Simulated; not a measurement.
# GaSe, a composed functional: a self-consistent calculation at fixed positions

Program: an electronic-structure code (development build), plane waves with its own PAW datasets. The cell is a known structure type with other elements put in, at an estimated volume. It was generated, and needn't be a real material.

## Input

Lengths are in Å, energies in eV and positions fractional. Keys for the starting density, mixing and convergence are left out.

```yaml
crystal:
  lattice:
    - [0.0, 2.933861, 2.933861]
    - [2.933861, 0.0, 2.933861]
    - [2.933861, 2.933861, 0.0]
  atoms:
    - { symbol: Ga, position: [0.0, 0.0, 0.0] }
    - { symbol: Se, position: [0.25, 0.25, 0.25] }
kpoints:
  mp_grid: { grid: [3, 3, 3], shift: [0, 0, 0] }
magnetization:
  spin_polarized: false
scf:
  occupations: { method: cold, width: 0.0566 }
hamiltonian:
  pseudopotentials: { kind: paw }
  xc:
    exchange: pbe
    correlation: pbe
    exx: { coeff: 0.448, omega: 0.311 }
basis:
  ecutwfc: 420
```

## Result

The hybrid ran on the mesh above. Its free energy and density were then corrected to a 5×5×5 mesh, by adding the change that a PBE run showed between the two meshes.

- Free energy: -9255.7752 eV per cell, -4627.8876 eV per atom (its zero depends on the PAW datasets)
- Valence electrons: 29
- k-points at the start of the run: 4
- Spin: not polarised

Electrons near each atom are the smooth valence density's integral over a sphere (radii in Å: Ga 1.40, Se 1.40). The spheres may overlap, only waves up to 11 Å⁻¹ are summed, and the values aren't ionic charges.

| Atom | Electrons |
|---|---|
| Ga 1 | 11.99 |
| Se 2 | 15.17 |

Long-wave Fourier components of the smooth valence density, as its integral over the cell times exp(-iG·r), in electrons:

| h k l | d, Å | Re | Im |
|---|---|---|---|
| 0 0 1 | 3.388 | 9.60 | -11.7 |
| 0 1 0 | 3.388 | 9.60 | -11.7 |
| 1 0 0 | 3.388 | 9.60 | -11.7 |
| 1 1 1 | 3.388 | 9.60 | 11.7 |
| 0 1 1 | 2.934 | -1.74 | 0.00 |
| 1 0 1 | 2.934 | -1.74 | 0.00 |
| 1 1 0 | 2.934 | -1.74 | 0.00 |
| 0 1 -1 | 2.075 | 15.2 | 0.00 |
| 1 0 -1 | 2.075 | 15.2 | 0.00 |
| 1 1 2 | 2.075 | 15.2 | 0.00 |
| 1 -1 0 | 2.075 | 15.2 | 0.00 |
| 1 2 1 | 2.075 | 15.2 | 0.00 |
| 2 1 1 | 2.075 | 15.2 | 0.00 |
| 0 1 2 | 1.769 | 6.30 | 6.78 |

This state isn't known to be the ground state.
